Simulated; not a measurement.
# Zn6Pd6, a composed functional: a self-consistent calculation at fixed positions

Program: an electronic-structure code (development build), plane waves with its own PAW datasets. The cell is a stack of two films. It was generated, and needn't be a real material.

## Input

Lengths are in Å, energies in eV and positions fractional. Keys for the starting density, mixing and convergence are left out.

```yaml
crystal:
  lattice:
    - [4.082472, -0.009099, -0.024621]
    - [0.007426, -3.370237, 0.019801]
    - [-0.079527, -0.078369, 13.294079]
  atoms:
    - { symbol: Zn, position: [0.43231, 0.234904, 0.23713] }
    - { symbol: Zn, position: [0.436093, 0.213428, 0.539645] }
    - { symbol: Zn, position: [0.940137, 0.263008, 0.082377] }
    - { symbol: Zn, position: [0.916198, 0.226557, 0.380854] }
    - { symbol: Pd, position: [0.411293, 0.740577, 0.082136] }
    - { symbol: Pd, position: [0.440112, 0.747784, 0.391924] }
    - { symbol: Pd, position: [0.886792, 0.722839, 0.231451] }
    - { symbol: Pd, position: [0.930758, 0.726686, 0.543309] }
    - { symbol: Zn, position: [0.657045, 0.933655, 0.733794] }
    - { symbol: Zn, position: [0.174357, 0.901398, 0.884529] }
    - { symbol: Pd, position: [0.672316, 0.444114, 0.88552] }
    - { symbol: Pd, position: [0.164151, 0.395052, 0.732871] }
kpoints:
  mp_grid: { grid: [5, 5, 2], shift: [0.5, 0.0, 0.0] }
magnetization:
  spin_polarized: false
scf:
  occupations: { method: cold, width: 0.0508 }
  lower_state_search: "off"
hamiltonian:
  pseudopotentials: { kind: paw }
  xc:
    exchange: { pbe: { weight: 1.0, kappa: 0.98, mu: 0.2126 } }
    correlation: lyp
basis:
  ecutwfc: 420
```

## Result

- Free energy: -61716.3612 eV per cell, -5143.0301 eV per atom (its zero depends on the PAW datasets)
- Energy extrapolated to zero smearing: -61716.3602 eV per cell
- Valence electrons: 180
- k-points at the start of the run: 26
- Spin: not polarised

Electrons near each atom are the smooth valence density's integral over a sphere (radii in Å: Zn 1.40, Pd 1.40). The spheres may overlap, only waves up to 11 Å⁻¹ are summed, and the values aren't ionic charges.

| Atom | Electrons |
|---|---|
| Zn 1 | 11.50 |
| Zn 2 | 11.35 |
| Zn 3 | 11.36 |
| Zn 4 | 11.46 |
| Pd 5 | 17.34 |
| Pd 6 | 17.50 |
| Pd 7 | 17.53 |
| Pd 8 | 17.31 |
| Zn 9 | 11.35 |
| Zn 10 | 11.34 |
| Pd 11 | 17.33 |
| Pd 12 | 17.35 |

Long-wave Fourier components of the smooth valence density, as its integral over the cell times exp(-iG·r), in electrons:

| h k l | d, Å | Re | Im |
|---|---|---|---|
| 0 0 1 | 13.293 | -3.18 | -6.51 |
| 0 0 2 | 6.646 | -8.12 | 5.59 |
| 0 0 3 | 4.431 | -17.6 | -7.59 |
| 1 0 0 | 4.082 | -2.26 | 2.98 |
| 1 0 -1 | 3.916 | -7.49 | -4.65 |
| 1 0 1 | 3.889 | 0.65 | 2.90 |
| 1 0 -2 | 3.497 | 0.76 | 5.64 |
| 1 0 2 | 3.460 | -8.42 | -8.56 |
| 0 1 0 | 3.370 | -7.95 | 11.7 |
| 0 0 4 | 3.323 | -1.32 | -8.37 |
| 0 1 1 | 3.276 | 3.69 | -5.34 |
| 0 1 -1 | 3.257 | -15.0 | 1.59 |
| 1 0 -3 | 3.021 | 12.2 | -11.4 |
| 0 1 2 | 3.020 | 2.93 | 5.98 |

This state isn't known to be the ground state.
